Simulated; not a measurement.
# Sc2OsRuO4, PBE: a self-consistent calculation at fixed positions

Program: an electronic-structure code (development build), plane waves with its own PAW datasets. The cell is a crystal's, with a point defect. It was generated, and needn't be a real material.

## Input

Lengths are in Å, energies in eV and positions fractional. Keys for the starting density, mixing and convergence are left out.

```yaml
crystal:
  lattice:
    - [3.188656, 0.034402, -0.014453]
    - [-1.564535, 2.717785, -0.065125]
    - [-0.051122, -0.295505, 11.231192]
  atoms:
    - { symbol: Sc, position: [0.021443, 0.024106, 0.007435] }
    - { symbol: Sc, position: [0.995969, 0.954863, 0.501351] }
    - { symbol: Os, position: [0.334424, 0.691588, 0.243472] }
    - { symbol: Ru, position: [0.728811, 0.356207, 0.751467] }
    - { symbol: O, position: [0.341141, 0.671412, 0.082279] }
    - { symbol: O, position: [0.622938, 0.284241, 0.580993] }
    - { symbol: O, position: [0.357436, 0.653159, 0.413042] }
    - { symbol: O, position: [0.655598, 0.359032, 0.920861] }
kpoints:
  mp_grid: { grid: [6, 7, 2], shift: [0.5, 0.5, 0.0] }
magnetization:
  spin_polarized: false
scf:
  occupations: { method: fermi_dirac }
  lower_state_search: "off"
hamiltonian:
  pseudopotentials: { kind: paw }
  xc: pbe
basis:
  ecutwfc: 420
```

## Result

- Free energy: -23807.7169 eV per cell, -2975.9646 eV per atom (its zero depends on the PAW datasets)
- Energy extrapolated to zero smearing: -23807.5616 eV per cell
- Valence electrons: 78
- k-points at the start of the run: 42
- Spin: not polarised

Electrons near each atom are the smooth valence density's integral over a sphere (radii in Å: Sc 1.40, Os 1.40, Ru 1.40, O 0.95). The spheres may overlap, only waves up to 11 Å⁻¹ are summed, and the values aren't ionic charges.

| Atom | Electrons |
|---|---|
| Sc 1 | 10.54 |
| Sc 2 | 10.43 |
| Os 3 | 15.10 |
| Ru 4 | 15.17 |
| O 5 | 5.99 |
| O 6 | 5.86 |
| O 7 | 5.86 |
| O 8 | 5.83 |

Long-wave Fourier components of the smooth valence density, as its integral over the cell times exp(-iG·r), in electrons:

| h k l | d, Å | Re | Im |
|---|---|---|---|
| 0 0 1 | 11.219 | 0.87 | -0.59 |
| 0 0 2 | 5.610 | 2.32 | -1.73 |
| 0 0 3 | 3.740 | -1.12 | -1.33 |
| 0 0 4 | 2.805 | 21.5 | -0.39 |
| 1 0 0 | 2.779 | -3.95 | 0.65 |
| 0 1 0 | 2.732 | -4.83 | 1.21 |
| 1 -1 0 | 2.728 | -6.22 | -1.25 |
| 1 0 -1 | 2.720 | 22.7 | -3.48 |
| 0 1 -1 | 2.687 | -22.3 | 0.91 |
| 1 0 1 | 2.677 | -21.0 | 1.61 |
| 1 -1 1 | 2.663 | 19.7 | -0.19 |
| 1 -1 -1 | 2.639 | -19.3 | 2.39 |
| 0 1 1 | 2.623 | 19.3 | -3.32 |
| 1 0 -2 | 2.525 | 11.8 | -1.98 |

This state isn't known to be the ground state.
